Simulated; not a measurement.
# Pb2Pd4Pr4, r2SCAN: a self-consistent calculation at fixed positions

Program: an electronic-structure code (development build), plane waves with its own PAW datasets. The cell matches entry 1532872 of the Crystallography Open Database, at 0.984 times its volume per atom.

## Input

Lengths are in Å, energies in eV and positions fractional. Keys for the starting density, mixing and convergence are left out.

```yaml
crystal:
  lattice:
    - [7.835284, 0.0, 0.0]
    - [0.0, 7.835284, 0.0]
    - [0.0, 0.0, 3.815641]
  atoms:
    - { symbol: Pb, position: [0.0, 0.0, 0.0] }
    - { symbol: Pb, position: [0.5, 0.5, 0.0] }
    - { symbol: Pd, position: [0.377, 0.877, 0.0] }
    - { symbol: Pd, position: [0.123, 0.377, 0.0] }
    - { symbol: Pd, position: [0.623, 0.123, 0.0] }
    - { symbol: Pd, position: [0.877, 0.623, 0.0] }
    - { symbol: Pr, position: [0.1763, 0.6763, 0.5] }
    - { symbol: Pr, position: [0.3237, 0.1763, 0.5] }
    - { symbol: Pr, position: [0.8237, 0.3237, 0.5] }
    - { symbol: Pr, position: [0.6763, 0.8237, 0.5] }
kpoints:
  mp_grid: { grid: [3, 3, 5], shift: [0.0, 0.0, 0.0] }
magnetization:
  spin_polarized: false
scf:
  occupations: { method: cold, width: 0.0843 }
  lower_state_search: standard
hamiltonian:
  pseudopotentials: { kind: paw }
  xc: r2scan
basis:
  ecutwfc: 500
```

## Result

- Free energy: -79581.9125 eV per cell, -7958.1912 eV per atom (its zero depends on the PAW datasets)
- Energy extrapolated to zero smearing: -79581.8895 eV per cell
- Valence electrons: 152
- k-points at the start of the run: 9
- Spin: not polarised

Electrons near each atom are the smooth valence density's integral over a sphere (radii in Å: Pb 1.40, Pd 1.40, Pr 1.40). The spheres may overlap, only waves up to 11 Å⁻¹ are summed, and the values aren't ionic charges.

| Atom | Electrons |
|---|---|
| Pb 1 | 12.13 |
| Pb 2 | 12.13 |
| Pd 3 | 17.41 |
| Pd 4 | 17.41 |
| Pd 5 | 17.41 |
| Pd 6 | 17.41 |
| Pr 7 | 10.43 |
| Pr 8 | 10.43 |
| Pr 9 | 10.43 |
| Pr 10 | 10.43 |

Long-wave Fourier components of the smooth valence density, as its integral over the cell times exp(-iG·r), in electrons:

| h k l | d, Å | Re | Im |
|---|---|---|---|
| 1 1 0 | 5.540 | -17.3 | 0.00 |
| 1 -1 0 | 5.540 | -17.3 | 0.00 |
| 0 2 0 | 3.918 | 2.13 | 0.00 |
| 2 0 0 | 3.918 | 2.13 | 0.00 |
| 0 0 1 | 3.816 | 43.8 | 0.00 |
| 1 2 0 | 3.504 | 17.0 | 0.00 |
| 1 -2 0 | 3.504 | -17.0 | 0.00 |
| 2 1 0 | 3.504 | -17.0 | 0.00 |
| 2 -1 0 | 3.504 | 17.0 | 0.00 |
| 1 1 1 | 3.143 | -4.34 | 0.00 |
| 1 1 -1 | 3.143 | -4.34 | 0.00 |
| 1 -1 1 | 3.143 | -4.34 | 0.00 |
| 1 -1 -1 | 3.143 | -4.34 | 0.00 |
| 2 2 0 | 2.770 | 20.9 | 0.00 |

This state isn't known to be the ground state.
